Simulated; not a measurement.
# Mn2Ti2O6, a composed functional: a self-consistent calculation at fixed positions

Program: an electronic-structure code (development build), plane waves with its own PAW datasets. The cell matches entry 9005866 of the Crystallography Open Database, at 1.015 times its volume per atom.

## Input

Lengths are in Å, energies in eV and positions fractional. Keys for the starting density, mixing and convergence are left out.

```yaml
crystal:
  lattice:
    - [2.61580658, 1.51023254, 4.59001938]
    - [-2.61580658, 1.51023254, 4.59001938]
    - [0.0, -3.02047512, 4.59001938]
  atoms:
    - { symbol: Mn, position: [0.27616, 0.27616, 0.27616] }
    - { symbol: Mn, position: [0.77616, 0.77616, 0.77616] }
    - { symbol: Ti, position: [0.0, 0.0, 0.0] }
    - { symbol: Ti, position: [0.5, 0.5, 0.5] }
    - { symbol: O, position: [0.1235, 0.346, 0.7207] }
    - { symbol: O, position: [0.7207, 0.1235, 0.346] }
    - { symbol: O, position: [0.346, 0.7207, 0.1235] }
    - { symbol: O, position: [0.2207, 0.846, 0.6235] }
    - { symbol: O, position: [0.846, 0.6235, 0.2207] }
    - { symbol: O, position: [0.6235, 0.2207, 0.846] }
kpoints:
  mp_grid: { grid: [4, 4, 4], shift: [0.5, 0.5, 0.5] }
magnetization:
  spin_polarized: false
scf:
  occupations: { method: fermi_dirac }
  lower_state_search: "off"
hamiltonian:
  pseudopotentials: { kind: paw }
  xc: { exchange: b88, correlation: pbe }
basis:
  ecutwfc: 420
```

## Result

- Free energy: -16237.3393 eV per cell, -1623.7339 eV per atom (its zero depends on the PAW datasets)
- Energy extrapolated to zero smearing: -16237.1286 eV per cell
- Valence electrons: 90
- k-points at the start of the run: 10
- Spin: not polarised

Electrons near each atom are the smooth valence density's integral over a sphere (radii in Å: Mn 1.40, Ti 1.40, O 0.95). The spheres may overlap, only waves up to 11 Å⁻¹ are summed, and the values aren't ionic charges.

| Atom | Electrons |
|---|---|
| Mn 1 | 14.25 |
| Mn 2 | 14.25 |
| Ti 3 | 11.93 |
| Ti 4 | 11.93 |
| O 5 | 5.70 |
| O 6 | 5.70 |
| O 7 | 5.70 |
| O 8 | 5.70 |
| O 9 | 5.70 |
| O 10 | 5.70 |

Long-wave Fourier components of the smooth valence density, as its integral over the cell times exp(-iG·r), in electrons:

| h k l | d, Å | Re | Im |
|---|---|---|---|
| 0 1 1 | 3.785 | -0.32 | 9.81 |
| 1 1 0 | 3.785 | -0.32 | 9.81 |
| 1 0 1 | 3.785 | -0.32 | 9.81 |
| 1 2 1 | 2.741 | 24.5 | -13.4 |
| 2 1 1 | 2.741 | 24.5 | -13.4 |
| 1 1 2 | 2.741 | 24.5 | -13.4 |
| 1 -1 0 | 2.616 | 20.8 | 0.00 |
| 0 1 -1 | 2.616 | 20.8 | 0.00 |
| 1 0 -1 | 2.616 | 20.8 | 0.00 |
| 2 2 2 | 2.295 | -13.8 | -0.40 |
| 0 2 1 | 2.273 | -14.9 | -5.88 |
| 1 2 0 | 2.273 | 14.9 | 5.88 |
| 2 1 0 | 2.273 | -14.9 | -5.88 |
| 0 1 2 | 2.273 | 14.9 | 5.88 |

This state isn't known to be the ground state.
